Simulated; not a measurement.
# OBC2H7, a composed functional: a self-consistent calculation at fixed positions

Program: an electronic-structure code (development build), plane waves with its own PAW datasets. The system is an isolated atom, molecule or cluster in a periodic box.

## Input

Lengths are in Å, energies in eV and positions fractional. Keys for the starting density, mixing and convergence are left out.

```yaml
crystal:
  lattice:
    - [12.428559, 0.0, 0.0]
    - [0.0, 12.29042, 0.0]
    - [0.0, 0.0, 12.905416]
  atoms:
    - { symbol: O, position: [0.461893464, 0.5654338, 0.605749871], spin: 0.25 }
    - { symbol: B, position: [0.547465534, 0.58051014, 0.523563461], spin: 0.25 }
    - { symbol: C, position: [0.523188381, 0.535244942, 0.411286377], spin: 0.25 }
    - { symbol: C, position: [0.439296375, 0.436618009, 0.4121364], spin: 0.25 }
    - { symbol: H, position: [0.499127005, 0.563056025, 0.66399983], spin: 0.0 }
    - { symbol: H, position: [0.626745795, 0.622942657, 0.538916573], spin: 0.0 }
    - { symbol: H, position: [0.478908995, 0.591620665, 0.358573463], spin: 0.0 }
    - { symbol: H, position: [0.59780755, 0.508977607, 0.368140093], spin: 0.0 }
    - { symbol: H, position: [0.431880535, 0.409137521, 0.33600017], spin: 0.0 }
    - { symbol: H, position: [0.497036447, 0.377057343, 0.456609618], spin: 0.0 }
    - { symbol: H, position: [0.373254205, 0.458638708, 0.450656745], spin: 0.0 }
kpoints:
  mp_grid: { grid: [1, 1, 1], shift: [0, 0, 0] }
magnetization:
  spin_polarized: true
scf:
  occupations: { method: gaussian, width: 0.0843 }
hamiltonian:
  pseudopotentials: { kind: paw }
  xc: { exchange: pbe, correlation: pbe, exx: { coeff: 0.35 } }
basis:
  ecutwfc: 420
total_charge: 1
```

## Result

- Free energy: -1328.3420 eV per cell, -120.7584 eV per atom (its zero depends on the PAW datasets)
- Energy extrapolated to zero smearing: -1328.3420 eV per cell
- Valence electrons: 23
- k-points at the start of the run: 1
- Spin: collinear
- Total spin moment of the cell: about 1.0 μB

Electrons near each atom are the smooth valence density's integral over a sphere (radii in Å: O 0.95, B 1.15, C 1.06, H 0.66). The spheres may overlap, only waves up to 11 Å⁻¹ are summed, and the values aren't ionic charges. The spin moments are the program's own, from other spheres that don't overlap.

| Atom | Electrons | Spin moment, μB |
|---|---|---|
| O 1 | 5.90 | 0.09 |
| B 2 | 3.52 | 0.00 |
| C 3 | 4.40 | 0.07 |
| C 4 | 4.56 | 0.03 |
| H 5 | 1.29 | 0.00 |
| H 6 | 0.83 | 0.02 |
| H 7 | 0.75 | 0.09 |
| H 8 | 0.82 | 0.00 |
| H 9 | 0.92 | 0.01 |
| H 10 | 0.72 | 0.07 |
| H 11 | 1.00 | 0.00 |

Long-wave Fourier components of the smooth valence density, as its integral over the cell times exp(-iG·r), in electrons:

| h k l | d, Å | Re | Im |
|---|---|---|---|
| 0 0 1 | 12.905 | -18.5 | -1.67 |
| 1 0 0 | 12.429 | -21.0 | -1.52 |
| 0 1 0 | 12.290 | -20.3 | 3.17 |
| 1 0 1 | 8.952 | 16.8 | 2.39 |
| 1 0 -1 | 8.952 | 16.8 | -0.36 |
| 0 1 1 | 8.900 | 13.7 | -1.03 |
| 0 1 -1 | 8.900 | 18.9 | -4.19 |
| 1 1 0 | 8.739 | 17.2 | -1.48 |
| 1 -1 0 | 8.739 | 19.8 | 4.41 |
| 1 1 1 | 7.236 | -11.4 | 0.81 |
| 1 1 -1 | 7.236 | -16.0 | 1.92 |
| 1 -1 1 | 7.236 | -18.4 | -5.44 |
| 1 -1 -1 | 7.236 | -13.5 | -1.41 |
| 0 0 2 | 6.453 | 8.04 | 2.36 |

This state isn't known to be the ground state.
